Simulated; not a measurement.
# S8Al4Zr2, a composed functional: a self-consistent calculation at fixed positions

Program: an electronic-structure code (development build), plane waves with its own PAW datasets. The cell is a known structure type with other elements put in, then strained and with its atoms displaced. It was generated, and needn't be a real material.

## Input

Lengths are in Å, energies in eV and positions fractional. Keys for the starting density, mixing and convergence are left out.

```yaml
crystal:
  lattice:
    - [6.426109, -0.042734, -0.066777]
    - [-0.028941, 4.391091, 0.027939]
    - [-1.690643, 0.062055, 7.967009]
  atoms:
    - { symbol: S, position: [0.640622, 0.237733, 0.071481] }
    - { symbol: S, position: [0.358799, 0.74969, 0.927266] }
    - { symbol: S, position: [0.138161, 0.246357, 0.068154] }
    - { symbol: S, position: [0.86635, 0.754409, 0.929005] }
    - { symbol: Al, position: [0.346034, 0.247065, 0.888564] }
    - { symbol: Al, position: [0.651973, 0.742033, 0.108225] }
    - { symbol: Zr, position: [0.730819, 0.252057, 0.421499] }
    - { symbol: Zr, position: [0.271819, 0.760213, 0.579385] }
    - { symbol: S, position: [0.552153, 0.253992, 0.701264] }
    - { symbol: S, position: [0.453356, 0.751697, 0.304859] }
    - { symbol: S, position: [0.061419, 0.252434, 0.689339] }
    - { symbol: S, position: [0.940082, 0.750105, 0.308704] }
    - { symbol: Al, position: [0.849437, 0.24151, 0.866664] }
    - { symbol: Al, position: [0.152673, 0.760136, 0.134921] }
kpoints:
  mp_grid: { grid: [3, 4, 3], shift: [0.0, 0.5, 0.5] }
magnetization:
  spin_polarized: false
scf:
  occupations: { method: gaussian, width: 0.1066 }
  lower_state_search: "off"
hamiltonian:
  pseudopotentials: { kind: paw }
  xc: { exchange: r2scan, correlation: pbe }
basis:
  ecutwfc: 500
```

## Result

- Free energy: -17809.2741 eV per cell, -1272.0910 eV per atom (its zero depends on the PAW datasets)
- Energy extrapolated to zero smearing: -17809.2602 eV per cell
- Valence electrons: 84
- k-points at the start of the run: 18
- Spin: not polarised

Electrons near each atom are the smooth valence density's integral over a sphere (radii in Å: S 1.32, Al 1.40, Zr 1.40). The spheres may overlap, only waves up to 11 Å⁻¹ are summed, and the values aren't ionic charges.

| Atom | Electrons |
|---|---|
| S 1 | 5.98 |
| S 2 | 5.99 |
| S 3 | 5.93 |
| S 4 | 5.92 |
| Al 5 | 3.49 |
| Al 6 | 3.42 |
| Zr 7 | 9.85 |
| Zr 8 | 9.86 |
| S 9 | 5.74 |
| S 10 | 5.71 |
| S 11 | 5.74 |
| S 12 | 5.73 |
| Al 13 | 3.36 |
| Al 14 | 3.30 |

Long-wave Fourier components of the smooth valence density, as its integral over the cell times exp(-iG·r), in electrons:

| h k l | d, Å | Re | Im |
|---|---|---|---|
| 0 0 1 | 7.949 | 0.14 | 0.24 |
| 1 0 0 | 6.272 | -2.46 | 0.01 |
| 1 0 -1 | 5.545 | -7.35 | -0.05 |
| 1 0 1 | 4.473 | 9.85 | -0.12 |
| 0 1 0 | 4.391 | 0.96 | -0.01 |
| 0 0 2 | 3.974 | 6.54 | 0.26 |
| 0 1 1 | 3.864 | 3.52 | -0.07 |
| 0 1 -1 | 3.823 | -3.03 | -0.10 |
| 1 0 -2 | 3.746 | 11.8 | -0.04 |
| 1 -1 0 | 3.614 | -13.6 | -0.33 |
| 1 1 0 | 3.580 | 13.4 | -0.46 |
| 1 -1 -1 | 3.473 | 12.3 | 0.35 |
| 1 1 -1 | 3.413 | -12.2 | 0.71 |
| 2 0 -1 | 3.162 | 6.28 | -0.07 |

This state isn't known to be the ground state.
